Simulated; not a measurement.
# Pd2Si2Gd, r2SCAN: a self-consistent calculation at fixed positions

Program: an electronic-structure code (development build), plane waves with its own PAW datasets. The cell is a known structure type with other elements put in, at an estimated volume. It was generated, and needn't be a real material.

## Input

Lengths are in Å, energies in eV and positions fractional. Keys for the starting density, mixing and convergence are left out.

```yaml
crystal:
  lattice:
    - [0.0, 3.959307, 0.0]
    - [3.959307, 0.0, 0.0]
    - [1.979653, 1.979653, -5.044027]
  atoms:
    - { symbol: Pd, position: [0.75, 0.25, 0.5] }
    - { symbol: Pd, position: [0.25, 0.75, 0.5] }
    - { symbol: Si, position: [0.368, 0.368, 0.264] }
    - { symbol: Si, position: [0.632, 0.632, 0.736] }
    - { symbol: Gd, position: [0.0, 0.0, 0.0] }
kpoints:
  mp_grid: { grid: [5, 5, 4], shift: [0.0, 0.0, 0.0] }
magnetization:
  spin_polarized: false
scf:
  occupations: { method: fermi_dirac }
  lower_state_search: standard
hamiltonian:
  pseudopotentials: { kind: paw }
  xc: r2scan
basis:
  ecutwfc: 500
```

## Result

- Free energy: -24591.5555 eV per cell, -4918.3111 eV per atom (its zero depends on the PAW datasets)
- Energy extrapolated to zero smearing: -24591.4627 eV per cell
- Valence electrons: 62
- k-points at the start of the run: 33
- Spin: not polarised

Electrons near each atom are the smooth valence density's integral over a sphere (radii in Å: Pd 1.40, Si 1.40, Gd 1.40). The spheres may overlap, only waves up to 11 Å⁻¹ are summed, and the values aren't ionic charges.

| Atom | Electrons |
|---|---|
| Pd 1 | 17.95 |
| Pd 2 | 17.95 |
| Si 3 | 4.06 |
| Si 4 | 4.06 |
| Gd 5 | 15.90 |

Long-wave Fourier components of the smooth valence density, as its integral over the cell times exp(-iG·r), in electrons:

| h k l | d, Å | Re | Im |
|---|---|---|---|
| 0 0 1 | 5.044 | -16.5 | 0.00 |
| 0 1 0 | 3.686 | 9.93 | 0.00 |
| 1 0 0 | 3.686 | 9.93 | 0.00 |
| 0 1 1 | 3.686 | 9.93 | 0.00 |
| 1 0 1 | 3.686 | 9.93 | 0.00 |
| 1 1 1 | 2.800 | -10.4 | 0.00 |
| 1 -1 0 | 2.800 | -10.5 | 0.00 |
| 0 1 2 | 2.563 | 10.0 | 0.00 |
| 0 1 -1 | 2.563 | 10.0 | 0.00 |
| 1 0 2 | 2.563 | 10.0 | 0.00 |
| 1 0 -1 | 2.563 | 10.0 | 0.00 |
| 0 0 2 | 2.522 | 27.5 | 0.00 |
| 1 1 0 | 2.448 | 27.7 | 0.00 |
| 1 1 2 | 2.448 | 27.7 | 0.00 |

This state isn't known to be the ground state.
